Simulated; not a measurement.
# WRb2Hg6, r2SCAN: a self-consistent calculation at fixed positions

Program: an electronic-structure code (development build), plane waves with its own PAW datasets. The cell is a known structure type with other elements put in, then strained and with its atoms displaced. It was generated, and needn't be a real material.

## Input

Lengths are in Å, energies in eV and positions fractional. Keys for the starting density, mixing and convergence are left out.

```yaml
crystal:
  lattice:
    - [-0.020563, 4.996437, 5.065372]
    - [5.110942, -0.069495, 5.114304]
    - [5.044135, 4.978561, -0.002687]
  atoms:
    - { symbol: W, position: [0.019243, 0.987681, 0.998184] }
    - { symbol: Rb, position: [0.258294, 0.249865, 0.244724] }
    - { symbol: Rb, position: [0.741543, 0.739855, 0.761424] }
    - { symbol: Hg, position: [0.248427, 0.756486, 0.749884] }
    - { symbol: Hg, position: [0.749913, 0.237377, 0.769467] }
    - { symbol: Hg, position: [0.772806, 0.234518, 0.233008] }
    - { symbol: Hg, position: [0.238697, 0.752278, 0.241846] }
    - { symbol: Hg, position: [0.772155, 0.745159, 0.224025] }
    - { symbol: Hg, position: [0.228717, 0.238502, 0.765279] }
kpoints:
  mp_grid: { grid: [3, 3, 3], shift: [0.0, 0.5, 0.0] }
magnetization:
  spin_polarized: false
scf:
  occupations: { method: gaussian, width: 0.1167 }
  lower_state_search: "off"
hamiltonian:
  pseudopotentials: { kind: paw }
  xc: r2scan
basis:
  ecutwfc: 500
```

## Result

- Free energy: -99915.5434 eV per cell, -11101.7270 eV per atom (its zero depends on the PAW datasets)
- Energy extrapolated to zero smearing: -99915.5434 eV per cell
- Valence electrons: 152
- k-points at the start of the run: 14
- Spin: not polarised

Electrons near each atom are the smooth valence density's integral over a sphere (radii in Å: W 1.40, Rb 1.40, Hg 1.40). The spheres may overlap, only waves up to 11 Å⁻¹ are summed, and the values aren't ionic charges.

| Atom | Electrons |
|---|---|
| W 1 | 13.21 |
| Rb 2 | 7.49 |
| Rb 3 | 7.49 |
| Hg 4 | 18.72 |
| Hg 5 | 18.68 |
| Hg 6 | 18.71 |
| Hg 7 | 18.80 |
| Hg 8 | 18.68 |
| Hg 9 | 18.79 |

Long-wave Fourier components of the smooth valence density, as its integral over the cell times exp(-iG·r), in electrons:

| h k l | d, Å | Re | Im |
|---|---|---|---|
| 0 1 0 | 5.922 | 16.1 | 1.07 |
| 1 0 0 | 5.847 | 19.6 | -1.58 |
| 0 0 1 | 5.819 | 21.8 | 0.26 |
| 1 1 1 | 5.814 | 17.3 | -0.19 |
| 1 1 0 | 5.091 | 31.9 | -1.53 |
| 0 1 1 | 5.087 | 31.5 | 0.83 |
| 1 0 1 | 5.021 | 31.6 | -0.39 |
| 1 2 1 | 3.615 | -9.11 | -2.31 |
| 1 -1 0 | 3.605 | -9.39 | -1.03 |
| 0 1 -1 | 3.593 | -8.93 | -2.04 |
| 1 0 -1 | 3.582 | -8.34 | 5.43 |
| 2 1 1 | 3.557 | -9.02 | -6.80 |
| 1 1 2 | 3.543 | -9.31 | 1.14 |
| 0 2 1 | 3.089 | 0.59 | 0.41 |

This state isn't known to be the ground state.
